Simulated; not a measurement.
# Zn4O6K4, PBE: a self-consistent calculation at fixed positions

Program: an electronic-structure code (development build), plane waves with its own PAW datasets. The cell is a known structure type with other elements put in, then strained and with its atoms displaced. It was generated, and needn't be a real material.

## Input

Lengths are in Å, energies in eV and positions fractional. Keys for the starting density, mixing and convergence are left out.

```yaml
crystal:
  lattice:
    - [6.115674, -0.023177, 0.056004]
    - [-0.024282, 6.282713, -0.035443]
    - [-2.699877, -0.020779, 5.504496]
  atoms:
    - { symbol: Zn, position: [0.30644, 0.139338, 0.036482] }
    - { symbol: Zn, position: [0.664131, 0.683041, 0.440051] }
    - { symbol: Zn, position: [0.668061, 0.854827, 0.932304] }
    - { symbol: Zn, position: [0.323656, 0.394055, 0.580731] }
    - { symbol: O, position: [0.421634, 0.400976, 0.241744] }
    - { symbol: O, position: [0.594341, 0.91275, 0.192142] }
    - { symbol: O, position: [0.601196, 0.61097, 0.724486] }
    - { symbol: O, position: [0.41148, 0.12035, 0.75971] }
    - { symbol: K, position: [0.204202, 0.814829, 0.438786] }
    - { symbol: K, position: [0.831063, 0.345197, 0.070196] }
    - { symbol: K, position: [0.807025, 0.160239, 0.597934] }
    - { symbol: K, position: [0.175874, 0.640412, 0.921172] }
    - { symbol: O, position: [0.004338, 0.96962, 0.006561] }
    - { symbol: O, position: [0.996547, 0.472141, 0.503436] }
kpoints:
  mp_grid: { grid: [3, 3, 3], shift: [0.5, 0.0, 0.0] }
magnetization:
  spin_polarized: false
scf:
  occupations: { method: fermi_dirac }
  lower_state_search: "off"
hamiltonian:
  pseudopotentials: { kind: paw }
  xc: pbe
basis:
  ecutwfc: 420
```

## Result

- Free energy: -22834.0577 eV per cell, -1631.0041 eV per atom (its zero depends on the PAW datasets)
- Energy extrapolated to zero smearing: -22834.0576 eV per cell
- Valence electrons: 120
- k-points at the start of the run: 14
- Spin: not polarised

Electrons near each atom are the smooth valence density's integral over a sphere (radii in Å: Zn 1.40, O 0.95, K 1.40). The spheres may overlap, only waves up to 11 Å⁻¹ are summed, and the values aren't ionic charges.

| Atom | Electrons |
|---|---|
| Zn 1 | 11.48 |
| Zn 2 | 11.33 |
| Zn 3 | 11.87 |
| Zn 4 | 11.62 |
| O 5 | 5.56 |
| O 6 | 5.64 |
| O 7 | 5.67 |
| O 8 | 5.60 |
| K 9 | 7.96 |
| K 10 | 7.94 |
| K 11 | 7.96 |
| K 12 | 8.02 |
| O 13 | 5.63 |
| O 14 | 5.62 |

Long-wave Fourier components of the smooth valence density, as the integral over the cell of the density times exp(-iG·r), in electrons:

| h k l | d, Å | Re | Im |
|---|---|---|---|
| 0 1 0 | 6.282 | -1.43 | 2.94 |
| 0 0 1 | 5.529 | 2.92 | 5.15 |
| 1 0 0 | 5.515 | -15.1 | -0.65 |
| 1 0 -1 | 5.182 | 0.35 | 0.34 |
| 0 1 -1 | 4.174 | 20.8 | -1.74 |
| 1 -1 0 | 4.169 | 12.3 | 6.64 |
| 0 1 1 | 4.128 | 24.4 | -3.58 |
| 1 1 0 | 4.121 | -14.9 | 1.20 |
| 1 -1 -1 | 3.998 | 1.14 | -5.78 |
| 1 1 -1 | 3.996 | -2.48 | 1.24 |
| 1 0 1 | 3.263 | 1.96 | -1.30 |
| 0 2 0 | 3.141 | -2.66 | 3.30 |
| 1 0 -2 | 3.057 | 20.1 | -3.37 |
| 2 0 -1 | 3.050 | 1.51 | 2.27 |

This state isn't known to be the ground state.
